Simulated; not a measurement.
# Se4Au4, a composed functional: a self-consistent calculation at fixed positions

Program: an electronic-structure code (development build), plane waves with its own PAW datasets. The cell is a slab in vacuum. It was generated, and needn't be a real material.

## Input

Lengths are in Å, energies in eV and positions fractional. Keys for the starting density, mixing and convergence are left out.

```yaml
crystal:
  lattice:
    - [3.754976, 0.0, 0.0]
    - [-2.064646, 6.130554, 0.0]
    - [0.0, 0.0, 23.61510504]
  atoms:
    - { symbol: Se, position: [0.330549, 0.719036, 0.38275246] }
    - { symbol: Se, position: [0.737903, 0.545816, 0.51069685] }
    - { symbol: Se, position: [0.463939, 0.965414, 0.51968885] }
    - { symbol: Se, position: [0.608647, 0.232792, 0.35993912] }
    - { symbol: Au, position: [0.494479, 0.972153, 0.64006089] }
    - { symbol: Au, position: [0.753065, 0.56806, 0.61926256] }
    - { symbol: Au, position: [0.054266, 0.216837, 0.51844177] }
    - { symbol: Au, position: [0.961529, 0.979627, 0.3725861] }
kpoints:
  mp_grid: { grid: [5, 3, 1], shift: [0.5, 0.5, 0.0] }
magnetization:
  spin_polarized: false
scf:
  occupations: { method: fermi_dirac }
  lower_state_search: "off"
hamiltonian:
  pseudopotentials: { kind: paw }
  xc: { exchange: { b88: 0.46, rpbe: 0.54 }, correlation: pbesol }
efield:
  axis: 3
  dipole_correction: true
basis:
  ecutwfc: 420
```

## Result

- Free energy: -74699.5282 eV per cell, -9337.4410 eV per atom (its zero depends on the PAW datasets)
- Energy extrapolated to zero smearing: -74699.4505 eV per cell
- Valence electrons: 140
- k-points at the start of the run: 8
- Spin: not polarised

Electrons near each atom are the smooth valence density's integral over a sphere (radii in Å: Se 1.40, Au 1.40). The spheres may overlap, only waves up to 11 Å⁻¹ are summed, and the values aren't ionic charges.

| Atom | Electrons |
|---|---|
| Se 1 | 14.94 |
| Se 2 | 14.80 |
| Se 3 | 15.03 |
| Se 4 | 14.97 |
| Au 5 | 17.56 |
| Au 6 | 17.62 |
| Au 7 | 17.89 |
| Au 8 | 17.99 |

Long-wave Fourier components of the smooth valence density, as the integral over the cell of the density times exp(-iG·r), in electrons:

| h k l | d, Å | Re | Im |
|---|---|---|---|
| 0 0 1 | 23.615 | -111 | -3.89 |
| 0 0 2 | 11.808 | 44.1 | 2.58 |
| 0 0 3 | 7.872 | 16.4 | 5.59 |
| 0 1 0 | 6.131 | 20.3 | 2.63 |
| 0 1 1 | 5.934 | -19.1 | -8.27 |
| 0 1 -1 | 5.934 | -7.53 | 6.91 |
| 0 0 4 | 5.904 | -34.6 | -17.7 |
| 0 1 2 | 5.441 | 3.19 | 6.80 |
| 0 1 -2 | 5.441 | -7.03 | -16.2 |
| 0 1 3 | 4.837 | 15.6 | 2.47 |
| 0 1 -3 | 4.837 | 10.6 | 21.2 |
| 0 0 5 | 4.723 | 6.80 | 28.3 |
| 0 1 4 | 4.253 | -23.0 | -16.3 |
| 0 1 -4 | 4.253 | -0.50 | -19.1 |

This state isn't known to be the ground state.
